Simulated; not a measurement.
# Pd3Mo, r2SCAN: a self-consistent calculation at fixed positions

Program: an electronic-structure code (development build), plane waves with its own PAW datasets. The cell is a known structure type with other elements put in, then strained and with its atoms displaced. It was generated, and needn't be a real material.

## Input

Lengths are in Å, energies in eV and positions fractional. Keys for the starting density, mixing and convergence are left out.

```yaml
crystal:
  lattice:
    - [3.89439, -0.002041, -0.02582]
    - [-0.002041, 3.954706, -0.01581]
    - [-0.02582, -0.01581, 3.873426]
  atoms:
    - { symbol: Pd, position: [0.072748, 0.459989, 0.503313] }
    - { symbol: Pd, position: [0.44841, 0.953087, 0.508324] }
    - { symbol: Pd, position: [0.581956, 0.489555, 0.988086] }
    - { symbol: Mo, position: [0.003824, 0.031782, 0.010223] }
kpoints:
  mp_grid: { grid: [5, 5, 5], shift: [0.5, 0.5, 0.0] }
magnetization:
  spin_polarized: false
scf:
  occupations: { method: methfessel_paxton, width: 0.1824 }
  lower_state_search: "off"
hamiltonian:
  pseudopotentials: { kind: paw }
  xc: r2scan
basis:
  ecutwfc: 500
```

## Result

- Free energy: -25923.3721 eV per cell, -6480.8430 eV per atom (its zero depends on the PAW datasets)
- Energy extrapolated to zero smearing: -25923.3717 eV per cell
- Valence electrons: 68
- k-points at the start of the run: 63
- Spin: not polarised

Electrons near each atom are the smooth valence density's integral over a sphere (radii in Å: Pd 1.40, Mo 1.40). The spheres may overlap, only waves up to 11 Å⁻¹ are summed, and the values aren't ionic charges.

| Atom | Electrons |
|---|---|
| Pd 1 | 17.67 |
| Pd 2 | 17.65 |
| Pd 3 | 17.56 |
| Mo 4 | 12.68 |

Long-wave Fourier components of the smooth valence density, as its integral over the cell times exp(-iG·r), in electrons:

| h k l | d, Å | Re | Im |
|---|---|---|---|
| 0 1 0 | 3.955 | -4.50 | -2.28 |
| 1 0 0 | 3.894 | -3.09 | -3.90 |
| 0 0 1 | 3.873 | -4.25 | 1.41 |
| 0 1 -1 | 2.778 | -3.70 | -1.63 |
| 1 -1 0 | 2.776 | -3.15 | 1.99 |
| 1 1 0 | 2.773 | -2.88 | -10.5 |
| 1 0 -1 | 2.764 | -1.79 | 15.0 |
| 0 1 1 | 2.756 | -3.97 | -3.45 |
| 1 0 1 | 2.728 | -2.05 | 11.8 |
| 1 1 -1 | 2.271 | 28.4 | -1.39 |
| 1 -1 -1 | 2.260 | 27.5 | -8.88 |
| 1 -1 1 | 2.252 | 28.0 | -9.61 |
| 1 1 1 | 2.239 | 28.7 | -1.95 |
| 0 2 0 | 1.977 | 23.5 | 6.85 |

This state isn't known to be the ground state.
